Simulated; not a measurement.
# O8Lu2V2, a composed functional: a self-consistent calculation at fixed positions

Program: an electronic-structure code (development build), plane waves with its own PAW datasets. The cell is strained, with displaced atoms. It was generated, and needn't be a real material.

## Input

Lengths are in Å, energies in eV and positions fractional. Keys for the starting density, mixing and convergence are left out.

```yaml
crystal:
  lattice:
    - [-3.57683146, 3.49016854, 3.1861275]
    - [3.48923338, -3.47391203, 3.06851511]
    - [3.77031397, 3.66739454, -3.16771747]
  atoms:
    - { symbol: O, position: [0.52930078, 0.33821024, 0.19434855] }
    - { symbol: O, position: [0.12981939, 0.44115405, 0.32372129] }
    - { symbol: O, position: [0.14562927, 0.35367417, 0.80873718] }
    - { symbol: O, position: [0.09324087, 0.80008595, 0.70812933] }
    - { symbol: O, position: [0.2091119, 0.90864924, 0.32141512] }
    - { symbol: O, position: [0.64388828, 0.45935732, 0.8080497] }
    - { symbol: O, position: [0.55262382, 0.88052688, 0.65702127] }
    - { symbol: O, position: [0.67007257, 0.83158832, 0.18790698] }
    - { symbol: Lu, position: [0.98282807, 0.98924822, 0.99751844] }
    - { symbol: Lu, position: [0.75184693, 0.24782366, 0.5119317] }
    - { symbol: V, position: [0.49872506, 0.49064294, 0.982495] }
    - { symbol: V, position: [0.26452363, 0.73545892, 0.4926819] }
kpoints:
  mp_grid: { grid: [4, 4, 4], shift: [0.0, 0.0, 0.0] }
magnetization:
  spin_polarized: false
scf:
  occupations: { method: fermi_dirac, width: 0.1335 }
  lower_state_search: "off"
hamiltonian:
  pseudopotentials: { kind: paw }
  xc: { exchange: r2scan, correlation: pbesol }
basis:
  ecutwfc: 500
```

## Result

- Free energy: -39922.9567 eV per cell, -3326.9131 eV per atom (its zero depends on the PAW datasets)
- Energy extrapolated to zero smearing: -39922.9567 eV per cell
- Valence electrons: 124
- k-points at the start of the run: 36
- Spin: not polarised

Electrons near each atom are the smooth valence density's integral over a sphere (radii in Å: O 0.95, Lu 1.40, V 1.40). The spheres may overlap, only waves up to 11 Å⁻¹ are summed, and the values aren't ionic charges.

| Atom | Electrons |
|---|---|
| O 1 | 5.73 |
| O 2 | 6.20 |
| O 3 | 5.80 |
| O 4 | 5.68 |
| O 5 | 5.80 |
| O 6 | 5.91 |
| O 7 | 6.33 |
| O 8 | 5.81 |
| Lu 9 | 22.68 |
| Lu 10 | 22.70 |
| V 11 | 15.38 |
| V 12 | 17.40 |

Long-wave Fourier components of the smooth valence density, as its integral over the cell times exp(-iG·r), in electrons:

| h k l | d, Å | Re | Im |
|---|---|---|---|
| 0 0 1 | 5.233 | -1.44 | 2.63 |
| 1 -1 0 | 4.959 | 0.82 | 1.69 |
| 1 0 -1 | 4.802 | 11.0 | -4.61 |
| 1 0 0 | 4.721 | 6.20 | 7.62 |
| 0 1 -1 | 4.692 | 5.47 | 8.68 |
| 0 1 0 | 4.671 | 6.16 | -5.17 |
| 1 -1 -1 | 3.625 | 61.2 | -1.87 |
| 1 -1 1 | 3.575 | 61.3 | -3.75 |
| 1 1 -1 | 3.126 | -3.19 | 1.32 |
| 1 0 -2 | 2.950 | -3.51 | 5.00 |
| 0 1 -2 | 2.911 | 7.20 | 0.32 |
| 0 1 1 | 2.896 | 5.17 | 2.43 |
| 1 0 1 | 2.894 | 3.71 | -0.28 |
| 2 -1 -1 | 2.855 | -1.86 | 7.20 |

This state isn't known to be the ground state.
